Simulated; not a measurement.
# ClBrAs2, r2SCAN: a self-consistent calculation at fixed positions

Program: an electronic-structure code (development build), plane waves with its own PAW datasets. The cell is a known structure type with other elements put in, at an estimated volume. It was generated, and needn't be a real material.

## Input

Lengths are in Å, energies in eV and positions fractional. Keys for the starting density, mixing and convergence are left out.

```yaml
crystal:
  lattice:
    - [1.96675, 3.406504, 0.0]
    - [-1.96675, 3.406504, 0.0]
    - [0.0, -2.271003, 7.333806]
  atoms:
    - { symbol: Cl, position: [0.0, 0.0001, 0.0001] }
    - { symbol: Br, position: [0.5, 0.5, 0.5] }
    - { symbol: As, position: [0.2322, 0.2322, 0.6966] }
    - { symbol: As, position: [0.7678, 0.7678, 0.3034] }
kpoints:
  mp_grid: { grid: [5, 5, 3], shift: [0.5, 0.5, 0.0] }
magnetization:
  spin_polarized: false
scf:
  occupations: { method: gaussian, width: 0.014 }
  lower_state_search: "off"
hamiltonian:
  pseudopotentials: { kind: paw }
  xc: r2scan
basis:
  ecutwfc: 500
```

## Result

- Free energy: -13602.1241 eV per cell, -3400.5310 eV per atom (its zero depends on the PAW datasets)
- Energy extrapolated to zero smearing: -13602.1236 eV per cell
- Valence electrons: 44
- k-points at the start of the run: 38
- Spin: not polarised

Electrons near each atom are the smooth valence density's integral over a sphere (radii in Å: Cl 1.28, Br 1.40, As 1.40). The spheres may overlap, only waves up to 11 Å⁻¹ are summed, and the values aren't ionic charges.

| Atom | Electrons |
|---|---|
| Cl 1 | 6.04 |
| Br 2 | 6.12 |
| As 3 | 13.67 |
| As 4 | 13.67 |

Long-wave Fourier components of the smooth valence density, as its integral over the cell times exp(-iG·r), in electrons:

| h k l | d, Å | Re | Im |
|---|---|---|---|
| 0 0 1 | 7.334 | -8.66 | 0.00 |
| 0 0 2 | 3.667 | -9.29 | -0.01 |
| 0 1 0 | 3.366 | 3.10 | 0.00 |
| 1 0 0 | 3.366 | 3.10 | 0.00 |
| 1 1 -1 | 3.366 | 3.10 | 0.00 |
| 0 1 -1 | 3.254 | -13.4 | 0.00 |
| 1 1 0 | 3.254 | -13.4 | 0.00 |
| 1 0 -1 | 3.254 | -13.4 | 0.00 |
| 0 1 1 | 2.896 | 23.4 | 0.00 |
| 1 0 1 | 2.896 | 23.4 | 0.00 |
| 1 1 -2 | 2.896 | 23.4 | 0.00 |
| 0 1 -2 | 2.694 | 10.6 | 0.00 |
| 1 0 -2 | 2.694 | 10.6 | 0.00 |
| 1 1 1 | 2.694 | 10.6 | 0.00 |

This state isn't known to be the ground state.
